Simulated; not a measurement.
# F6AgSn, B3LYP: a self-consistent calculation at fixed positions

Program: an electronic-structure code (development build), plane waves with its own PAW datasets. The cell is a known structure type with other elements put in, then strained and with its atoms displaced. It was generated, and needn't be a real material.

## Input

Lengths are in Å, energies in eV and positions fractional. Keys for the starting density, mixing and convergence are left out.

```yaml
crystal:
  lattice:
    - [2.787092, 4.682718, -0.075652]
    - [-2.640899, 4.598314, -0.040296]
    - [-2.721379, 1.444519, 4.729999]
  atoms:
    - { symbol: F, position: [0.431801, 0.530059, 0.267698] }
    - { symbol: F, position: [0.028968, 0.182809, 0.248425] }
    - { symbol: F, position: [0.842724, 0.763692, 0.25564] }
    - { symbol: F, position: [0.598902, 0.43038, 0.72762] }
    - { symbol: F, position: [0.958393, 0.862754, 0.728454] }
    - { symbol: F, position: [0.182169, 0.232109, 0.72148] }
    - { symbol: Ag, position: [0.507517, 0.007567, 0.521291] }
    - { symbol: Sn, position: [0.006505, 0.00694, 0.00305] }
kpoints:
  mp_grid: { grid: [3, 3, 2], shift: [0, 0, 0] }
magnetization:
  spin_polarized: false
scf:
  occupations: { method: gaussian, width: 0.0192 }
hamiltonian:
  pseudopotentials: { kind: paw }
  xc: b3lyp
total_charge: 2
basis:
  ecutwfc: 420
```

## Result

The hybrid ran on the mesh above. Its free energy and density were then corrected to a 4×5×4 mesh, by adding the change that a BLYP run showed between the two meshes.

- Free energy: -18507.0660 eV per cell, -2313.3833 eV per atom (its zero depends on the PAW datasets)
- Valence electrons: 73
- k-points at the start of the run: 10
- Spin: not polarised

Electrons near each atom are the smooth valence density's integral over a sphere (radii in Å: F 0.96, Ag 1.40, Sn 1.40). The spheres may overlap, only waves up to 11 Å⁻¹ are summed, and the values aren't ionic charges.

| Atom | Electrons |
|---|---|
| F 1 | 6.50 |
| F 2 | 6.54 |
| F 3 | 6.55 |
| F 4 | 6.55 |
| F 5 | 6.53 |
| F 6 | 6.54 |
| Ag 7 | 17.15 |
| Sn 8 | 12.19 |

Long-wave Fourier components of the smooth valence density, as its integral over the cell times exp(-iG·r), in electrons:

| h k l | d, Å | Re | Im |
|---|---|---|---|
| 0 0 1 | 4.730 | -8.60 | 1.67 |
| 1 0 0 | 4.471 | 2.56 | 1.39 |
| 1 1 0 | 4.441 | 1.20 | 1.17 |
| 0 1 1 | 4.392 | 1.85 | 4.57 |
| 1 0 -1 | 3.990 | 21.9 | 1.89 |
| 0 1 0 | 3.875 | 19.7 | -3.45 |
| 1 1 1 | 3.838 | 20.3 | -3.66 |
| 1 1 -1 | 2.852 | 20.5 | -1.06 |
| 0 1 2 | 2.812 | 19.7 | -3.42 |
| 1 0 1 | 2.810 | 20.7 | -2.68 |
| 2 1 0 | 2.723 | 3.48 | -0.79 |
| 1 -1 -1 | 2.713 | 6.07 | 2.33 |
| 1 2 1 | 2.651 | 5.99 | -2.64 |
| 1 0 -2 | 2.462 | -8.88 | -1.55 |

This state isn't known to be the ground state.
